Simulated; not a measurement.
# Ca2Sb2Cu2, r2SCAN: a self-consistent calculation at fixed positions

Program: an electronic-structure code (development build), plane waves with its own PAW datasets. The cell is strained, with displaced atoms. It was generated, and needn't be a real material.

## Input

Lengths are in Å, energies in eV and positions fractional. Keys for the starting density, mixing and convergence are left out.

```yaml
crystal:
  lattice:
    - [4.45572, -0.00525, 0.002895]
    - [-2.232407, 3.859813, -0.005267]
    - [0.005298, -0.008072, 8.126314]
  atoms:
    - { symbol: Ca, position: [0.997554, 0.984268, 0.008333] }
    - { symbol: Ca, position: [0.99774, 0.996826, 0.502794] }
    - { symbol: Sb, position: [0.324674, 0.655809, 0.75457] }
    - { symbol: Sb, position: [0.653285, 0.331317, 0.250807] }
    - { symbol: Cu, position: [0.338284, 0.671916, 0.251871] }
    - { symbol: Cu, position: [0.669986, 0.341378, 0.755683] }
kpoints:
  mp_grid: { grid: [5, 5, 3], shift: [0.5, 0.0, 0.0] }
magnetization:
  spin_polarized: false
scf:
  occupations: { method: fermi_dirac }
  lower_state_search: "off"
hamiltonian:
  pseudopotentials: { kind: paw }
  xc: r2scan
basis:
  ecutwfc: 500
```

## Result

- Free energy: -29908.7855 eV per cell, -4984.7976 eV per atom (its zero depends on the PAW datasets)
- Energy extrapolated to zero smearing: -29908.7822 eV per cell
- Valence electrons: 88
- k-points at the start of the run: 38
- Spin: not polarised

Electrons near each atom are the smooth valence density's integral over a sphere (radii in Å: Ca 1.40, Sb 1.40, Cu 1.40). The spheres may overlap, only waves up to 11 Å⁻¹ are summed, and the values aren't ionic charges.

| Atom | Electrons |
|---|---|
| Ca 1 | 8.41 |
| Ca 2 | 8.40 |
| Sb 3 | 13.35 |
| Sb 4 | 13.36 |
| Cu 5 | 18.61 |
| Cu 6 | 18.60 |

Long-wave Fourier components of the smooth valence density, as the integral over the cell of the density times exp(-iG·r), in electrons:

| h k l | d, Å | Re | Im |
|---|---|---|---|
| 0 0 1 | 8.126 | 0.76 | -0.32 |
| 0 0 2 | 4.063 | -40.8 | 1.32 |
| 1 -1 0 | 3.862 | -12.3 | -1.14 |
| 0 1 0 | 3.857 | -14.2 | 1.02 |
| 1 0 0 | 3.854 | -13.8 | -0.14 |
| 1 -1 1 | 3.491 | 8.95 | -1.14 |
| 0 1 -1 | 3.487 | -10.0 | 2.17 |
| 1 -1 -1 | 3.486 | -9.59 | -0.54 |
| 1 0 1 | 3.483 | -9.87 | 2.03 |
| 1 0 -1 | 3.482 | 9.32 | -1.33 |
| 0 1 1 | 3.482 | 9.29 | -1.87 |
| 1 -1 2 | 2.802 | 32.2 | -1.69 |
| 0 1 -2 | 2.800 | 33.2 | 2.10 |
| 1 0 2 | 2.797 | 33.0 | -1.27 |

This state isn't known to be the ground state.
